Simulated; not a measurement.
# La2Ni6F, PBEsol: a self-consistent calculation at fixed positions

Program: an electronic-structure code (development build), plane waves with its own PAW datasets. The cell is a crystal's, with a point defect. It was generated, and needn't be a real material.

## Input

Lengths are in Å, energies in eV and positions fractional. Keys for the starting density, mixing and convergence are left out.

```yaml
crystal:
  lattice:
    - [3.959185, 0.125502, 0.068779]
    - [1.826627, -5.087169, 0.052141]
    - [-0.136041, 0.028808, -7.829601]
  atoms:
    - { symbol: La, position: [0.434255, 0.13399, 0.744127] }
    - { symbol: La, position: [0.553704, 0.88447, 0.249804] }
    - { symbol: Ni, position: [0.72051, 0.54917, 0.742988] }
    - { symbol: Ni, position: [0.265861, 0.456247, 0.251126] }
    - { symbol: Ni, position: [0.157242, 0.687283, 0.948329] }
    - { symbol: Ni, position: [0.850525, 0.317391, 0.440485] }
    - { symbol: Ni, position: [0.827582, 0.305697, 0.053528] }
    - { symbol: Ni, position: [0.174468, 0.679209, 0.55068] }
    - { symbol: F, position: [0.438838, 0.293158, 0.04383] }
kpoints:
  mp_grid: { grid: [5, 4, 3], shift: [0.5, 0.5, 0.0] }
magnetization:
  spin_polarized: false
scf:
  occupations: { method: fermi_dirac }
  lower_state_search: "off"
hamiltonian:
  pseudopotentials: { kind: paw }
  xc: pbesol
basis:
  ecutwfc: 420
```

## Result

- Free energy: -47949.6939 eV per cell, -5327.7438 eV per atom (its zero depends on the PAW datasets)
- Energy extrapolated to zero smearing: -47949.5199 eV per cell
- Valence electrons: 137
- k-points at the start of the run: 30
- Spin: not polarised

Electrons near each atom are the smooth valence density's integral over a sphere (radii in Å: La 1.40, Ni 1.38, F 0.96). The spheres may overlap, only waves up to 11 Å⁻¹ are summed, and the values aren't ionic charges.

| Atom | Electrons |
|---|---|
| La 1 | 8.21 |
| La 2 | 8.19 |
| Ni 3 | 17.53 |
| Ni 4 | 17.87 |
| Ni 5 | 17.35 |
| Ni 6 | 17.32 |
| Ni 7 | 18.77 |
| Ni 8 | 17.32 |
| F 9 | 6.99 |

Long-wave Fourier components of the smooth valence density, as its integral over the cell times exp(-iG·r), in electrons:

| h k l | d, Å | Re | Im |
|---|---|---|---|
| 0 0 1 | 7.826 | 5.36 | -2.90 |
| 0 1 0 | 5.142 | -47.7 | -6.48 |
| 0 1 -1 | 4.315 | 21.2 | -5.99 |
| 0 1 1 | 4.280 | -19.7 | -5.67 |
| 0 0 2 | 3.913 | 10.3 | -3.50 |
| 1 0 0 | 3.767 | 11.1 | -3.22 |
| 1 1 0 | 3.615 | 19.7 | 5.89 |
| 1 0 -1 | 3.435 | 4.22 | 0.01 |
| 1 0 1 | 3.355 | -14.1 | -0.91 |
| 1 1 -1 | 3.327 | -9.11 | 7.17 |
| 1 1 1 | 3.239 | 12.0 | 8.13 |
| 0 1 -2 | 3.127 | 4.68 | -4.59 |
| 0 1 2 | 3.101 | 0.18 | -2.76 |
| 1 0 -2 | 2.756 | 27.0 | -7.48 |

This state isn't known to be the ground state.
